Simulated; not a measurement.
# BaHGa2, PBE: a self-consistent calculation at fixed positions

Program: an electronic-structure code (development build), plane waves with its own PAW datasets. The cell is a known structure type with other elements put in, then strained and with its atoms displaced. It was generated, and needn't be a real material.

## Input

Lengths are in Å, energies in eV and positions fractional. Keys for the starting density, mixing and convergence are left out.

```yaml
crystal:
  lattice:
    - [4.263348, -0.011526, -0.015162]
    - [-2.141656, 3.715921, -0.001393]
    - [-0.018577, -0.012697, 5.249828]
  atoms:
    - { symbol: Ba, position: [0.076815, 0.054779, 0.015817] }
    - { symbol: H, position: [0.676791, 0.387994, 0.856794] }
    - { symbol: Ga, position: [0.40397, 0.764487, 0.419119] }
    - { symbol: Ga, position: [0.673369, 0.353715, 0.541656] }
kpoints:
  mp_grid: { grid: [5, 5, 4], shift: [0.0, 0.0, 0.0] }
magnetization:
  spin_polarized: false
scf:
  occupations: { method: cold, width: 0.2517 }
  lower_state_search: "off"
hamiltonian:
  pseudopotentials: { kind: paw }
  xc: pbe
basis:
  ecutwfc: 420
```

## Result

- Free energy: -13532.2893 eV per cell, -3383.0723 eV per atom (its zero depends on the PAW datasets)
- Energy extrapolated to zero smearing: -13532.2882 eV per cell
- Valence electrons: 37
- k-points at the start of the run: 51
- Spin: not polarised

Electrons near each atom are the smooth valence density's integral over a sphere (radii in Å: Ba 1.40, H 0.66, Ga 1.40). The spheres may overlap, only waves up to 11 Å⁻¹ are summed, and the values aren't ionic charges.

| Atom | Electrons |
|---|---|
| Ba 1 | 7.43 |
| H 2 | 0.69 |
| Ga 3 | 12.15 |
| Ga 4 | 12.24 |

Long-wave Fourier components of the smooth valence density, as its integral over the cell times exp(-iG·r), in electrons:

| h k l | d, Å | Re | Im |
|---|---|---|---|
| 0 0 1 | 5.250 | -13.6 | -2.60 |
| 0 1 0 | 3.710 | -1.33 | -0.05 |
| 1 -1 0 | 3.705 | -6.22 | -2.79 |
| 1 0 0 | 3.688 | -9.17 | 1.70 |
| 0 1 -1 | 3.037 | 0.93 | 0.19 |
| 1 -1 -1 | 3.033 | 6.08 | -0.43 |
| 1 0 -1 | 3.030 | 18.8 | -6.51 |
| 0 1 1 | 3.023 | 14.1 | -4.91 |
| 1 -1 1 | 3.022 | 18.2 | 2.35 |
| 1 0 1 | 3.006 | 8.13 | -2.43 |
| 0 0 2 | 2.625 | 14.0 | 3.10 |
| 0 1 -2 | 2.148 | 6.73 | -3.74 |
| 1 0 -2 | 2.147 | -11.0 | 6.59 |
| 1 -1 -2 | 2.146 | 3.82 | -0.07 |

This state isn't known to be the ground state.
